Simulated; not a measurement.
# Au4Cr2S4Ho2Ge2, PBE: a self-consistent calculation at fixed positions

Program: an electronic-structure code (development build), plane waves with its own PAW datasets. The cell is a stack of two films. It was generated, and needn't be a real material.

## Input

Lengths are in Å, energies in eV and positions fractional. Keys for the starting density, mixing and convergence are left out.

```yaml
crystal:
  lattice:
    - [3.82933, 0.115196, -0.081957]
    - [-0.214283, -7.22049, 0.383649]
    - [-0.21455, -0.539919, 10.459515]
  atoms:
    - { symbol: Au, position: [0.848864, 0.702571, 0.117689] }
    - { symbol: Au, position: [0.412521, 0.783679, 0.370201] }
    - { symbol: Cr, position: [0.356133, 0.18145, 0.120506] }
    - { symbol: Cr, position: [0.901173, 0.285989, 0.383096] }
    - { symbol: S, position: [0.897697, 0.97337, 0.073927] }
    - { symbol: S, position: [0.411701, 0.08003, 0.320714] }
    - { symbol: S, position: [0.889512, 0.353052, 0.205657] }
    - { symbol: S, position: [0.38754, 0.482172, 0.426574] }
    - { symbol: Ho, position: [0.717131, 0.603499, 0.612363] }
    - { symbol: Ho, position: [0.73721, 0.09821, 0.610591] }
    - { symbol: Au, position: [0.224184, 0.898631, 0.759843] }
    - { symbol: Au, position: [0.720767, 0.387761, 0.906482] }
    - { symbol: Ge, position: [0.202919, 0.305292, 0.764004] }
    - { symbol: Ge, position: [0.722068, 0.798438, 0.875921] }
kpoints:
  mp_grid: { grid: [5, 3, 2], shift: [0.0, 0.0, 0.5] }
magnetization:
  spin_polarized: false
scf:
  occupations: { method: fermi_dirac }
  lower_state_search: "off"
hamiltonian:
  pseudopotentials: { kind: paw }
  xc: pbe
basis:
  ecutwfc: 420
```

## Result

- Free energy: -94183.1120 eV per cell, -6727.3651 eV per atom (its zero depends on the PAW datasets)
- Energy extrapolated to zero smearing: -94182.2736 eV per cell
- Valence electrons: 198
- k-points at the start of the run: 15
- Spin: not polarised

Electrons near each atom are the smooth valence density's integral over a sphere (radii in Å: Au 1.40, Cr 1.40, S 1.32, Ho 1.40, Ge 1.40). The spheres may overlap, only waves up to 11 Å⁻¹ are summed, and the values aren't ionic charges.

| Atom | Electrons |
|---|---|
| Au 1 | 18.23 |
| Au 2 | 18.19 |
| Cr 3 | 13.45 |
| Cr 4 | 14.09 |
| S 5 | 6.00 |
| S 6 | 5.77 |
| S 7 | 5.89 |
| S 8 | 5.69 |
| Ho 9 | 19.03 |
| Ho 10 | 19.10 |
| Au 11 | 18.14 |
| Au 12 | 17.82 |
| Ge 13 | 12.96 |
| Ge 14 | 13.19 |

Long-wave Fourier components of the smooth valence density, as its integral over the cell times exp(-iG·r), in electrons:

| h k l | d, Å | Re | Im |
|---|---|---|---|
| 0 0 1 | 10.411 | -3.70 | 17.8 |
| 0 1 0 | 7.182 | 2.98 | 2.55 |
| 0 1 1 | 6.218 | -2.01 | 4.21 |
| 0 1 -1 | 5.647 | -2.00 | -1.51 |
| 0 0 2 | 5.205 | -14.5 | -2.67 |
| 0 1 2 | 4.437 | -12.6 | -7.89 |
| 0 1 -2 | 4.023 | -12.6 | 9.25 |
| 1 0 0 | 3.822 | -5.29 | 33.1 |
| 1 0 -1 | 3.632 | 19.2 | -0.31 |
| 0 2 0 | 3.591 | -33.7 | 6.95 |
| 1 0 1 | 3.546 | 0.09 | 2.75 |
| 0 2 1 | 3.508 | -24.8 | 42.4 |
| 0 0 3 | 3.470 | 2.59 | -15.3 |
| 1 -1 0 | 3.456 | 3.43 | -12.2 |

This state isn't known to be the ground state.
